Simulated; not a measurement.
# TmSi2Ru2, PBE: a self-consistent calculation at fixed positions

Program: an electronic-structure code (development build), plane waves with its own PAW datasets. The cell matches entry 1538177 of the Crystallography Open Database, at 0.985 times its volume per atom.

## Input

Lengths are in Å, energies in eV and positions fractional. Keys for the starting density, mixing and convergence are left out.

```yaml
crystal:
  lattice:
    - [0.0, 4.121662, 0.0]
    - [4.121662, 0.0, 0.0]
    - [2.060831, 2.060831, -4.710556]
  atoms:
    - { symbol: Tm, position: [0.0, 0.0, 0.0] }
    - { symbol: Si, position: [0.375, 0.375, 0.25] }
    - { symbol: Si, position: [0.625, 0.625, 0.75] }
    - { symbol: Ru, position: [0.75, 0.25, 0.5] }
    - { symbol: Ru, position: [0.25, 0.75, 0.5] }
kpoints:
  mp_grid: { grid: [5, 5, 4], shift: [0.5, 0.5, 0.0] }
magnetization:
  spin_polarized: false
scf:
  occupations: { method: gaussian, width: 0.1615 }
  lower_state_search: "off"
hamiltonian:
  pseudopotentials: { kind: paw }
  xc: pbe
basis:
  ecutwfc: 420
```

## Result

- Free energy: -25944.1151 eV per cell, -5188.8230 eV per atom (its zero depends on the PAW datasets)
- Energy extrapolated to zero smearing: -25943.9967 eV per cell
- Valence electrons: 63
- k-points at the start of the run: 33
- Spin: not polarised

Electrons near each atom are the smooth valence density's integral over a sphere (radii in Å: Tm 1.40, Si 1.40, Ru 1.40). The spheres may overlap, only waves up to 11 Å⁻¹ are summed, and the values aren't ionic charges.

| Atom | Electrons |
|---|---|
| Tm 1 | 20.87 |
| Si 2 | 4.11 |
| Si 3 | 4.11 |
| Ru 4 | 15.53 |
| Ru 5 | 15.53 |

Long-wave Fourier components of the smooth valence density, as its integral over the cell times exp(-iG·r), in electrons:

| h k l | d, Å | Re | Im |
|---|---|---|---|
| 0 0 1 | 4.711 | -6.69 | 0.00 |
| 0 1 0 | 3.776 | 15.1 | 0.00 |
| 0 1 1 | 3.776 | 15.1 | 0.00 |
| 1 0 0 | 3.776 | 15.1 | 0.00 |
| 1 0 1 | 3.776 | 15.1 | 0.00 |
| 1 1 1 | 2.914 | -1.33 | 0.00 |
| 1 -1 0 | 2.914 | -1.33 | 0.00 |
| 0 1 2 | 2.498 | 14.8 | 0.00 |
| 0 1 -1 | 2.498 | 14.8 | 0.00 |
| 1 0 2 | 2.498 | 14.8 | 0.00 |
| 1 0 -1 | 2.498 | 14.8 | 0.00 |
| 1 1 0 | 2.478 | 29.6 | 0.00 |
| 1 1 2 | 2.478 | 29.6 | 0.00 |
| 1 -1 1 | 2.478 | 29.6 | 0.00 |

This state isn't known to be the ground state.
